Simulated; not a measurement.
# B3N6LiSr4, PBE: a self-consistent calculation at fixed positions

Program: an electronic-structure code (development build), plane waves with its own PAW datasets. The cell is disordered. It was generated, and needn't be a real material.

## Input

Lengths are in Å, energies in eV and positions fractional. Keys for the starting density, mixing and convergence are left out.

```yaml
crystal:
  lattice:
    - [5.449969, -0.799684, -0.012176]
    - [0.319935, 6.195286, 0.545475]
    - [-0.569205, 0.705056, 6.302851]
  atoms:
    - { symbol: B, position: [0.920714, 0.560506, 0.548464] }
    - { symbol: B, position: [0.058569, 0.976938, 0.698742] }
    - { symbol: B, position: [0.515272, 0.719861, 0.011122] }
    - { symbol: "N", position: [0.79138, 0.159804, 0.878718] }
    - { symbol: "N", position: [0.11555, 0.209903, 0.857812] }
    - { symbol: "N", position: [0.214737, 0.493786, 0.005153] }
    - { symbol: "N", position: [0.289826, 0.602348, 0.737682] }
    - { symbol: "N", position: [0.854799, 0.54441, 0.834601] }
    - { symbol: "N", position: [0.515855, 0.445068, 0.929973] }
    - { symbol: Li, position: [0.416502, 0.117573, 0.092825] }
    - { symbol: Sr, position: [0.992595, 0.799894, 0.102461] }
    - { symbol: Sr, position: [0.45313, 0.467554, 0.428665] }
    - { symbol: Sr, position: [0.569751, 0.941419, 0.603114] }
    - { symbol: Sr, position: [0.909264, 0.263059, 0.250036] }
kpoints:
  mp_grid: { grid: [4, 3, 3], shift: [0.0, 0.5, 0.0] }
magnetization:
  spin_polarized: false
scf:
  occupations: { method: gaussian, width: 0.101 }
  lower_state_search: "off"
hamiltonian:
  pseudopotentials: { kind: paw }
  xc: pbe
basis:
  ecutwfc: 420
```

## Result

- Free energy: -17134.4027 eV per cell, -1223.8859 eV per atom (its zero depends on the PAW datasets)
- Energy extrapolated to zero smearing: -17134.3857 eV per cell
- Valence electrons: 82
- k-points at the start of the run: 19
- Spin: not polarised

Electrons near each atom are the smooth valence density's integral over a sphere (radii in Å: B 1.15, N 1.02, Li 1.40, Sr 1.40). The spheres may overlap, only waves up to 11 Å⁻¹ are summed, and the values aren't ionic charges.

| Atom | Electrons |
|---|---|
| B 1 | 2.34 |
| B 2 | 2.30 |
| B 3 | 2.44 |
| N 4 | 4.51 |
| N 5 | 4.51 |
| N 6 | 4.59 |
| N 7 | 4.52 |
| N 8 | 4.46 |
| N 9 | 4.54 |
| Li 10 | 2.92 |
| Sr 11 | 8.24 |
| Sr 12 | 8.16 |
| Sr 13 | 8.21 |
| Sr 14 | 8.18 |

Long-wave Fourier components of the smooth valence density, as its integral over the cell times exp(-iG·r), in electrons:

| h k l | d, Å | Re | Im |
|---|---|---|---|
| 0 0 1 | 6.223 | 11.2 | 7.15 |
| 0 1 0 | 6.094 | -10.1 | -3.07 |
| 1 0 0 | 5.461 | 2.36 | 1.53 |
| 0 1 1 | 4.820 | -5.88 | -1.06 |
| 1 0 -1 | 4.303 | 9.70 | 2.07 |
| 1 -1 0 | 4.228 | 1.16 | 8.97 |
| 0 1 -1 | 4.001 | 0.73 | -2.28 |
| 1 0 1 | 3.932 | 11.1 | -5.76 |
| 1 1 0 | 3.923 | 6.13 | 4.33 |
| 1 -1 -1 | 3.872 | 6.21 | -1.28 |
| 1 1 1 | 3.402 | 3.43 | -1.02 |
| 1 1 -1 | 3.242 | 1.67 | 5.70 |
| 1 -1 1 | 3.214 | -2.03 | -4.20 |
| 0 0 2 | 3.111 | 3.17 | 2.33 |

This state isn't known to be the ground state.
